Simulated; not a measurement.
# K2PtCl6, a composed functional: a self-consistent calculation at fixed positions

Program: an electronic-structure code (development build), plane waves with its own PAW datasets. The cell matches entry 2105526 of the Crystallography Open Database, at 1.014 times its volume per atom.

## Input

Lengths are in Å, energies in eV and positions fractional. Keys for the starting density, mixing and convergence are left out.

```yaml
crystal:
  lattice:
    - [0.0, 4.86754197, 4.86754197]
    - [4.86754197, 0.0, 4.86754197]
    - [4.86754197, 4.86754197, 0.0]
  atoms:
    - { symbol: K, position: [0.25, 0.25, 0.25] }
    - { symbol: K, position: [0.75, 0.75, 0.75] }
    - { symbol: Pt, position: [0.0, 0.0, 0.0] }
    - { symbol: Cl, position: [0.76098, 0.23902, 0.23902] }
    - { symbol: Cl, position: [0.23902, 0.76098, 0.23902] }
    - { symbol: Cl, position: [0.23902, 0.76098, 0.76098] }
    - { symbol: Cl, position: [0.76098, 0.23902, 0.76098] }
    - { symbol: Cl, position: [0.23902, 0.23902, 0.76098] }
    - { symbol: Cl, position: [0.76098, 0.76098, 0.23902] }
kpoints:
  mp_grid: { grid: [3, 3, 3], shift: [0.0, 0.0, 0.0] }
magnetization:
  spin_polarized: false
scf:
  occupations: { method: gaussian, width: 0.2865 }
  lower_state_search: "off"
hamiltonian:
  pseudopotentials: { kind: paw }
  xc: { exchange: r2scan, correlation: pbe }
basis:
  ecutwfc: 500
```

## Result

- Free energy: -22135.1322 eV per cell, -2459.4591 eV per atom (its zero depends on the PAW datasets)
- Energy extrapolated to zero smearing: -22135.1322 eV per cell
- Valence electrons: 78
- k-points at the start of the run: 4
- Spin: not polarised

Electrons near each atom are the smooth valence density's integral over a sphere (radii in Å: K 1.40, Pt 1.40, Cl 1.28). The spheres may overlap, only waves up to 11 Å⁻¹ are summed, and the values aren't ionic charges.

| Atom | Electrons |
|---|---|
| K 1 | 7.80 |
| K 2 | 7.80 |
| Pt 3 | 17.14 |
| Cl 4 | 6.27 |
| Cl 5 | 6.27 |
| Cl 6 | 6.27 |
| Cl 7 | 6.27 |
| Cl 8 | 6.27 |
| Cl 9 | 6.27 |

Long-wave Fourier components of the smooth valence density, as its integral over the cell times exp(-iG·r), in electrons:

| h k l | d, Å | Re | Im |
|---|---|---|---|
| 0 0 1 | 5.621 | 17.6 | 0.00 |
| 0 1 0 | 5.621 | 17.6 | 0.00 |
| 1 0 0 | 5.621 | 17.6 | 0.00 |
| 1 1 1 | 5.621 | 17.6 | 0.00 |
| 0 1 1 | 4.867 | 11.6 | 0.00 |
| 1 0 1 | 4.867 | 11.6 | 0.00 |
| 1 1 0 | 4.867 | 11.6 | 0.00 |
| 0 1 -1 | 3.442 | 14.8 | 0.00 |
| 1 0 -1 | 3.442 | 14.8 | 0.00 |
| 1 1 2 | 3.442 | 14.8 | 0.00 |
| 1 2 1 | 3.442 | 14.8 | 0.00 |
| 1 -1 0 | 3.442 | 14.8 | 0.00 |
| 2 1 1 | 3.442 | 14.8 | 0.00 |
| 0 1 2 | 2.935 | 10.0 | 0.00 |

This state isn't known to be the ground state.
